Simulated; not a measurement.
# MgV3, LDA with spin-orbit coupling: a self-consistent calculation at fixed positions

Program: an electronic-structure code (development build), plane waves with its own PAW datasets. The cell is a known structure type with other elements put in, then strained and with its atoms displaced. It was generated, and needn't be a real material.

## Input

Lengths are in Å, energies in eV and positions fractional. Keys for the starting density, mixing and convergence are left out.

```yaml
crystal:
  lattice:
    - [4.696592, -0.011609, 0.026699]
    - [-0.011609, 4.621244, -0.037206]
    - [0.026699, -0.037206, 4.648388]
  atoms:
    - { symbol: Mg, position: [0.981459, 0.065161, 0.022726] }
    - { symbol: V, position: [0.46629, 0.046589, 0.543733], spin: 2, spin_axis: [0.00574, -0.008, 0.99995] }
    - { symbol: V, position: [0.015944, 0.465336, 0.527896], spin: -2, spin_axis: [0.00574, -0.008, 0.99995] }
    - { symbol: V, position: [0.519804, 0.49196, 0.987848], spin: 2, spin_axis: [0.00574, -0.008, 0.99995] }
kpoints:
  mp_grid: { grid: [4, 4, 4], shift: [0.5, 0.0, 0.0] }
magnetization:
  noncollinear: true
  spin_orbit: true
scf:
  occupations: { method: fermi_dirac, width: 0.022 }
hamiltonian:
  pseudopotentials: { kind: paw_fr }
  xc: lda
basis:
  ecutwfc: 420
```

## Result

- Free energy: -10476.2057 eV per cell, -2619.0514 eV per atom (its zero depends on the PAW datasets)
- Energy extrapolated to zero smearing: -10476.1991 eV per cell
- Valence electrons: 49
- k-points at the start of the run: 64
- Spin: spinor wavefunctions
- Total spin moment of the cell: about (0.0, -0.1, 0.1) μB

Electrons near each atom are the smooth valence density's integral over a sphere (radii in Å: Mg 1.40, V 1.40). The spheres may overlap, only waves up to 11 Å⁻¹ are summed, and the values aren't ionic charges. The spin moments are the program's own, under a smooth weight round each atom that overlaps its neighbours', so an atom can show some of a neighbour's spin and they needn't add up to the total.

| Atom | Electrons | Spin moment (x, y, z), μB |
|---|---|---|
| Mg 1 | 8.84 | 0.00, 0.00, -0.01 |
| V 2 | 11.66 | 1.20, 0.21, 1.68 |
| V 3 | 11.66 | 0.23, 1.37, -1.58 |
| V 4 | 11.65 | -1.40, -1.62, 0.00 |

Long-wave Fourier components of the smooth valence density, as its integral over the cell times exp(-iG·r), in electrons:

| h k l | d, Å | Re | Im |
|---|---|---|---|
| 1 0 0 | 4.696 | -1.99 | -1.02 |
| 0 0 1 | 4.648 | -1.75 | 4.38 |
| 0 1 0 | 4.621 | -3.07 | -9.30 |
| 1 0 1 | 3.322 | -1.15 | 2.09 |
| 0 1 -1 | 3.303 | -2.42 | 1.87 |
| 1 -1 0 | 3.302 | -1.02 | 0.64 |
| 1 1 0 | 3.286 | -1.68 | -3.09 |
| 1 0 -1 | 3.285 | -2.52 | 7.16 |
| 0 1 1 | 3.251 | -1.06 | 0.13 |
| 1 -1 1 | 2.717 | 28.1 | -0.12 |
| 1 1 -1 | 2.687 | 28.9 | 1.53 |
| 1 1 1 | 2.679 | 28.3 | -5.88 |
| 1 -1 -1 | 2.667 | 25.3 | 6.47 |
| 2 0 0 | 2.348 | 25.5 | 1.22 |

This state isn't known to be the ground state.
